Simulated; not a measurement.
# NbSc, LDA: a self-consistent calculation at fixed positions

Program: an electronic-structure code (development build), plane waves with its own PAW datasets. The cell is a known structure type with other elements put in, at an estimated volume. It was generated, and needn't be a real material.

## Input

Lengths are in Å, energies in eV and positions fractional. Keys for the starting density, mixing and convergence are left out.

```yaml
crystal:
  lattice:
    - [0.0, 2.549653, 2.549653]
    - [2.549653, 0.0, 2.549653]
    - [2.549653, 2.549653, 0.0]
  atoms:
    - { symbol: Nb, position: [0.5, 0.5, 0.5] }
    - { symbol: Sc, position: [0.0, 0.0, 0.0] }
kpoints:
  mp_grid: { grid: [6, 6, 6], shift: [0.0, 0.0, 0.0] }
magnetization:
  spin_polarized: false
scf:
  occupations: { method: fermi_dirac }
  lower_state_search: "off"
hamiltonian:
  pseudopotentials: { kind: paw }
  xc: lda
basis:
  ecutwfc: 420
```

## Result

- Free energy: -6529.0512 eV per cell, -3264.5256 eV per atom (its zero depends on the PAW datasets)
- Energy extrapolated to zero smearing: -6528.9930 eV per cell
- Valence electrons: 24
- k-points at the start of the run: 16
- Spin: not polarised

Electrons near each atom are the smooth valence density's integral over a sphere (radii in Å: Nb 1.40, Sc 1.40). The spheres may overlap, only waves up to 11 Å⁻¹ are summed, and the values aren't ionic charges.

| Atom | Electrons |
|---|---|
| Nb 1 | 11.79 |
| Sc 2 | 10.45 |

Long-wave Fourier components of the smooth valence density, as its integral over the cell times exp(-iG·r), in electrons:

| h k l | d, Å | Re | Im |
|---|---|---|---|
| 0 0 1 | 2.944 | -0.38 | 0.00 |
| 0 1 0 | 2.944 | -0.38 | 0.00 |
| 1 0 0 | 2.944 | -0.38 | 0.00 |
| 1 1 1 | 2.944 | -0.38 | 0.00 |
| 0 1 1 | 2.550 | 11.1 | 0.00 |
| 1 0 1 | 2.550 | 11.1 | 0.00 |
| 1 1 0 | 2.550 | 11.1 | 0.00 |
| 0 1 -1 | 1.803 | 6.51 | 0.00 |
| 1 0 -1 | 1.803 | 6.51 | 0.00 |
| 1 1 2 | 1.803 | 6.51 | 0.00 |
| 1 2 1 | 1.803 | 6.51 | 0.00 |
| 1 -1 0 | 1.803 | 6.51 | 0.00 |
| 2 1 1 | 1.803 | 6.51 | 0.00 |
| 0 1 2 | 1.538 | 0.59 | 0.00 |

This state isn't known to be the ground state.
